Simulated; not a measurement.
# CsZn2Tb2, PBE: a self-consistent calculation at fixed positions

Program: an electronic-structure code (development build), plane waves with its own PAW datasets. The cell is a known structure type with other elements put in, then strained and with its atoms displaced. It was generated, and needn't be a real material.

## Input

Lengths are in Å, energies in eV and positions fractional. Keys for the starting density, mixing and convergence are left out.

```yaml
crystal:
  lattice:
    - [0.01676, 4.120185, -0.11109]
    - [4.287035, 0.01676, 0.008247]
    - [2.136878, 2.270795, -7.578836]
  atoms:
    - { symbol: Cs, position: [0.001362, 0.993805, 0.998801] }
    - { symbol: Zn, position: [0.756942, 0.257114, 0.495227] }
    - { symbol: Zn, position: [0.257885, 0.746919, 0.497246] }
    - { symbol: Tb, position: [0.376484, 0.366429, 0.25587] }
    - { symbol: Tb, position: [0.639245, 0.630537, 0.738348] }
kpoints:
  mp_grid: { grid: [5, 4, 3], shift: [0.5, 0.5, 0.5] }
magnetization:
  spin_polarized: false
scf:
  occupations: { method: fermi_dirac }
  lower_state_search: "off"
hamiltonian:
  pseudopotentials: { kind: paw }
  xc: pbe
basis:
  ecutwfc: 420
```

## Result

- Free energy: -32183.9683 eV per cell, -6436.7937 eV per atom (its zero depends on the PAW datasets)
- Energy extrapolated to zero smearing: -32183.1009 eV per cell
- Valence electrons: 71
- k-points at the start of the run: 30
- Spin: not polarised

Electrons near each atom are the smooth valence density's integral over a sphere (radii in Å: Cs 1.40, Zn 1.40, Tb 1.40). The spheres may overlap, only waves up to 11 Å⁻¹ are summed, and the values aren't ionic charges.

| Atom | Electrons |
|---|---|
| Cs 1 | 6.75 |
| Zn 2 | 11.35 |
| Zn 3 | 11.35 |
| Tb 4 | 16.99 |
| Tb 5 | 16.98 |

Long-wave Fourier components of the smooth valence density, as its integral over the cell times exp(-iG·r), in electrons:

| h k l | d, Å | Re | Im |
|---|---|---|---|
| 0 0 1 | 7.519 | -17.1 | -0.52 |
| 0 1 0 | 4.127 | -15.0 | 0.01 |
| 0 1 1 | 4.118 | -14.6 | -0.32 |
| 1 0 1 | 4.025 | -14.7 | 0.60 |
| 1 0 0 | 3.916 | -14.2 | 0.89 |
| 0 0 2 | 3.760 | -3.73 | -0.02 |
| 1 0 2 | 3.268 | 21.8 | -0.22 |
| 0 1 -1 | 3.265 | 23.2 | -0.08 |
| 0 1 2 | 3.251 | 21.5 | 1.02 |
| 1 0 -1 | 3.100 | 21.3 | -1.28 |
| 1 1 1 | 2.981 | 9.29 | 0.20 |
| 1 -1 0 | 2.957 | 9.17 | -0.93 |
| 1 1 2 | 2.806 | 18.1 | -0.08 |
| 1 -1 1 | 2.792 | 17.3 | -0.21 |

This state isn't known to be the ground state.
